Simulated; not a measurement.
# RbO8AuSe2, a composed functional: a self-consistent calculation at fixed positions

Program: an electronic-structure code (development build), plane waves with its own PAW datasets. The cell is strained, with displaced atoms. It was generated, and needn't be a real material.

## Input

Lengths are in Å, energies in eV and positions fractional. Keys for the starting density, mixing and convergence are left out.

```yaml
crystal:
  lattice:
    - [0.059641, 5.257618, 0.029641]
    - [5.416547, -2.567264, -0.041258]
    - [3.357693, 3.8e-05, -6.669145]
  atoms:
    - { symbol: Rb, position: [0.484685, 0.989165, 0.49765] }
    - { symbol: O, position: [0.660017, 0.385452, 0.060864] }
    - { symbol: O, position: [0.346356, 0.65503, 0.913177] }
    - { symbol: Au, position: [0.014614, 0.98294, 0.01284] }
    - { symbol: O, position: [0.381364, 0.228802, 0.793108] }
    - { symbol: O, position: [0.141009, 0.756906, 0.217748] }
    - { symbol: O, position: [0.61333, 0.748566, 0.212064] }
    - { symbol: O, position: [0.840372, 0.218543, 0.79836] }
    - { symbol: Se, position: [0.713253, 0.387764, 0.837436] }
    - { symbol: Se, position: [0.299042, 0.59052, 0.15897] }
    - { symbol: O, position: [0.869747, 0.734835, 0.677159] }
    - { symbol: O, position: [0.152155, 0.28015, 0.342691] }
kpoints:
  mp_grid: { grid: [4, 4, 3], shift: [0.5, 0.0, 0.0] }
magnetization:
  spin_polarized: false
scf:
  occupations: { method: fermi_dirac }
  lower_state_search: "off"
hamiltonian:
  pseudopotentials: { kind: paw }
  xc:
    exchange: { pbe: { weight: 1.0, kappa: 1.07, mu: 0.1405 } }
    correlation: { pbe: { weight: 1.0, beta: 0.0646 } }
basis:
  ecutwfc: 420
```

## Result

- Free energy: -31585.0904 eV per cell, -2632.0909 eV per atom (its zero depends on the PAW datasets)
- Energy extrapolated to zero smearing: -31585.0774 eV per cell
- Valence electrons: 108
- k-points at the start of the run: 24
- Spin: not polarised

Electrons near each atom are the smooth valence density's integral over a sphere (radii in Å: Rb 1.40, O 0.95, Au 1.40, Se 1.40). The spheres may overlap, only waves up to 11 Å⁻¹ are summed, and the values aren't ionic charges.

| Atom | Electrons |
|---|---|
| Rb 1 | 7.45 |
| O 2 | 5.67 |
| O 3 | 5.63 |
| Au 4 | 17.96 |
| O 5 | 5.71 |
| O 6 | 5.77 |
| O 7 | 5.75 |
| O 8 | 5.91 |
| Se 9 | 18.11 |
| Se 10 | 17.81 |
| O 11 | 5.62 |
| O 12 | 5.73 |

Long-wave Fourier components of the smooth valence density, as its integral over the cell times exp(-iG·r), in electrons:

| h k l | d, Å | Re | Im |
|---|---|---|---|
| 0 0 1 | 6.652 | 34.8 | -0.27 |
| 0 1 1 | 5.203 | 13.6 | 2.29 |
| 0 1 0 | 4.852 | -6.13 | 1.79 |
| 1 0 0 | 4.672 | 1.00 | -1.80 |
| 1 -1 0 | 4.574 | 2.64 | -2.86 |
| 1 0 1 | 4.264 | -17.2 | 0.07 |
| 1 -1 -1 | 4.238 | -13.6 | 1.25 |
| 0 1 2 | 3.613 | 45.7 | -0.17 |
| 1 0 -1 | 3.496 | 29.3 | 1.02 |
| 1 -1 1 | 3.427 | 28.0 | -6.14 |
| 0 0 2 | 3.326 | -8.09 | 0.57 |
| 0 1 -1 | 3.275 | -23.9 | -0.34 |
| 1 -1 -2 | 3.033 | 1.57 | 2.25 |
| 1 0 2 | 3.024 | -2.18 | -3.17 |

This state isn't known to be the ground state.
